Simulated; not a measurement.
# Sr12Ge8N8, r2SCAN: a self-consistent calculation at fixed positions

Program: an electronic-structure code (development build), plane waves with its own PAW datasets. The cell is a slab in vacuum. It was generated, and needn't be a real material.

## Input

Lengths are in Å, energies in eV and positions fractional. Keys for the starting density, mixing and convergence are left out.

```yaml
crystal:
  lattice:
    - [8.968052, 0.0, 0.0]
    - [0.158744, 3.995942, 0.0]
    - [0.0, 0.0, 32.59172289]
  atoms:
    - { symbol: Sr, position: [0.245987, 0.228763, 0.28730605] }
    - { symbol: Sr, position: [0.849641, 0.39274, 0.54785676] }
    - { symbol: Sr, position: [0.55029, 0.707506, 0.31985345] }
    - { symbol: Sr, position: [0.150763, 0.878037, 0.57997954] }
    - { symbol: Sr, position: [0.177684, 0.37201, 0.48016286] }
    - { symbol: Sr, position: [0.75957, 0.421203, 0.73919759] }
    - { symbol: Sr, position: [0.25855, 0.774617, 0.39165051] }
    - { symbol: Sr, position: [0.868423, 0.923705, 0.64828424] }
    - { symbol: Sr, position: [0.884444, 0.317987, 0.39718803] }
    - { symbol: Sr, position: [0.474164, 0.419187, 0.65907131] }
    - { symbol: Sr, position: [0.515641, 0.863778, 0.47649716] }
    - { symbol: Sr, position: [0.121373, 0.919731, 0.73271544] }
    - { symbol: Ge, position: [0.50803, 0.301105, 0.39172938] }
    - { symbol: Ge, position: [0.106531, 0.407877, 0.65273315] }
    - { symbol: Ge, position: [0.865234, 0.792506, 0.47514259] }
    - { symbol: Ge, position: [0.48066, 0.964561, 0.73564194] }
    - { symbol: Ge, position: [0.849962, 0.316991, 0.28637793] }
    - { symbol: Ge, position: [0.441228, 0.406461, 0.55109508] }
    - { symbol: Ge, position: [0.974287, 0.729412, 0.32220584] }
    - { symbol: Ge, position: [0.540739, 0.894473, 0.578359] }
    - { symbol: "N", position: [0.365361, 0.31945, 0.44213571] }
    - { symbol: "N", position: [0.00157, 0.386427, 0.69776703] }
    - { symbol: "N", position: [0.026603, 0.828977, 0.43259407] }
    - { symbol: "N", position: [0.631822, 0.916913, 0.69720209] }
    - { symbol: "N", position: [0.389504, 0.255547, 0.35622337] }
    - { symbol: "N", position: [0.98894, 0.353374, 0.61144108] }
    - { symbol: "N", position: [0.380015, 0.794836, 0.26080241] }
    - { symbol: "N", position: [0.991633, 0.84499, 0.51266441] }
kpoints:
  mp_grid: { grid: [2, 5, 1], shift: [0.5, 0.0, 0.0] }
magnetization:
  spin_polarized: false
scf:
  occupations: { method: fermi_dirac }
  lower_state_search: "off"
hamiltonian:
  pseudopotentials: { kind: paw }
  xc: r2scan
efield:
  axis: 3
  dipole_correction: true
basis:
  ecutwfc: 500
```

## Result

- Free energy: -80173.0762 eV per cell, -2863.3242 eV per atom (its zero depends on the PAW datasets)
- Energy extrapolated to zero smearing: -80172.8478 eV per cell
- Valence electrons: 272
- k-points at the start of the run: 5
- Spin: not polarised

Electrons near each atom are the smooth valence density's integral over a sphere (radii in Å: Sr 1.40, Ge 1.40, N 1.02). The spheres may overlap, only waves up to 11 Å⁻¹ are summed, and the values aren't ionic charges.

| Atom | Electrons |
|---|---|
| Sr 1 | 8.17 |
| Sr 2 | 8.16 |
| Sr 3 | 8.12 |
| Sr 4 | 8.12 |
| Sr 5 | 8.33 |
| Sr 6 | 8.09 |
| Sr 7 | 8.19 |
| Sr 8 | 8.18 |
| Sr 9 | 8.07 |
| Sr 10 | 8.04 |
| Sr 11 | 8.11 |
| Sr 12 | 8.09 |
| Ge 13 | 14.12 |
| Ge 14 | 14.22 |
| Ge 15 | 13.81 |
| Ge 16 | 13.15 |
| Ge 17 | 12.75 |
| Ge 18 | 13.12 |
| Ge 19 | 12.93 |
| Ge 20 | 13.08 |
| N 21 | 4.87 |
| N 22 | 4.99 |
| N 23 | 4.74 |
| N 24 | 4.82 |
| N 25 | 5.18 |
| N 26 | 5.06 |
| N 27 | 4.52 |
| N 28 | 5.01 |

Long-wave Fourier components of the smooth valence density, as its integral over the cell times exp(-iG·r), in electrons:

| h k l | d, Å | Re | Im |
|---|---|---|---|
| 0 0 1 | 32.592 | -166 | 9.77 |
| 0 0 2 | 16.296 | -9.79 | 0.83 |
| 0 0 3 | 10.864 | 52.9 | -7.70 |
| 1 0 0 | 8.961 | 1.36 | -3.10 |
| 1 0 1 | 8.640 | -3.98 | 0.50 |
| 1 0 -1 | 8.640 | 1.75 | 7.43 |
| 0 0 4 | 8.148 | 12.9 | -6.34 |
| 1 0 2 | 7.852 | -2.73 | -6.89 |
| 1 0 -2 | 7.852 | -3.06 | -0.14 |
| 1 0 3 | 6.913 | 8.31 | 5.56 |
| 1 0 -3 | 6.913 | 7.54 | -9.88 |
| 0 0 5 | 6.518 | -34.3 | 13.4 |
| 1 0 4 | 6.029 | 5.40 | 17.8 |
| 1 0 -4 | 6.029 | -4.51 | 3.12 |

This state isn't known to be the ground state.
